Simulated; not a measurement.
# Ga4S2, a composed functional: a self-consistent calculation at fixed positions

Program: an electronic-structure code (development build), plane waves with its own PAW datasets. The cell is a known structure type with other elements put in, at an estimated volume. It was generated, and needn't be a real material.

## Input

Lengths are in Å, energies in eV and positions fractional. Keys for the starting density, mixing and convergence are left out.

```yaml
crystal:
  lattice:
    - [0.0, 3.836691, 3.836691]
    - [3.836691, 0.0, 3.836691]
    - [3.836691, 3.836691, 0.0]
  atoms:
    - { symbol: Ga, position: [0.5, 0.5, 0.5] }
    - { symbol: Ga, position: [0.0, 0.5, 0.5] }
    - { symbol: Ga, position: [0.5, 0.5, 0.0] }
    - { symbol: Ga, position: [0.5, 0.0, 0.5] }
    - { symbol: S, position: [0.125, 0.125, 0.125] }
    - { symbol: S, position: [0.875, 0.875, 0.875] }
kpoints:
  mp_grid: { grid: [4, 4, 4], shift: [0.0, 0.0, 0.0] }
magnetization:
  spin_polarized: false
scf:
  occupations: { method: fermi_dirac }
  lower_state_search: "off"
hamiltonian:
  pseudopotentials: { kind: paw }
  xc: { exchange: rpbe, correlation: lyp }
basis:
  ecutwfc: 420
```

## Result

- Free energy: -16966.4414 eV per cell, -2827.7402 eV per atom (its zero depends on the PAW datasets)
- Energy extrapolated to zero smearing: -16966.3983 eV per cell
- Valence electrons: 64
- k-points at the start of the run: 8
- Spin: not polarised

Electrons near each atom are the smooth valence density's integral over a sphere (radii in Å: Ga 1.40, S 1.32). The spheres may overlap, only waves up to 11 Å⁻¹ are summed, and the values aren't ionic charges.

| Atom | Electrons |
|---|---|
| Ga 1 | 11.96 |
| Ga 2 | 11.96 |
| Ga 3 | 11.96 |
| Ga 4 | 11.96 |
| S 5 | 5.08 |
| S 6 | 5.08 |

Long-wave Fourier components of the smooth valence density, as its integral over the cell times exp(-iG·r), in electrons:

| h k l | d, Å | Re | Im |
|---|---|---|---|
| 0 1 0 | 4.430 | -15.5 | 0.00 |
| 1 0 0 | 4.430 | -15.5 | 0.00 |
| 1 1 1 | 4.430 | 15.5 | 0.00 |
| 0 0 1 | 4.430 | -15.5 | 0.00 |
| 0 1 -1 | 2.713 | 4.43 | 0.00 |
| 1 0 -1 | 2.713 | 4.43 | 0.00 |
| 1 1 2 | 2.713 | -4.43 | 0.00 |
| 1 2 1 | 2.713 | -4.43 | 0.00 |
| 1 -1 0 | 2.713 | 4.43 | 0.00 |
| 2 1 1 | 2.713 | -4.43 | 0.00 |
| 0 1 2 | 2.314 | -17.4 | 0.00 |
| 0 2 1 | 2.314 | -17.4 | 0.00 |
| 1 0 2 | 2.314 | -17.4 | 0.00 |
| 1 2 2 | 2.314 | -17.4 | 0.00 |

This state isn't known to be the ground state.
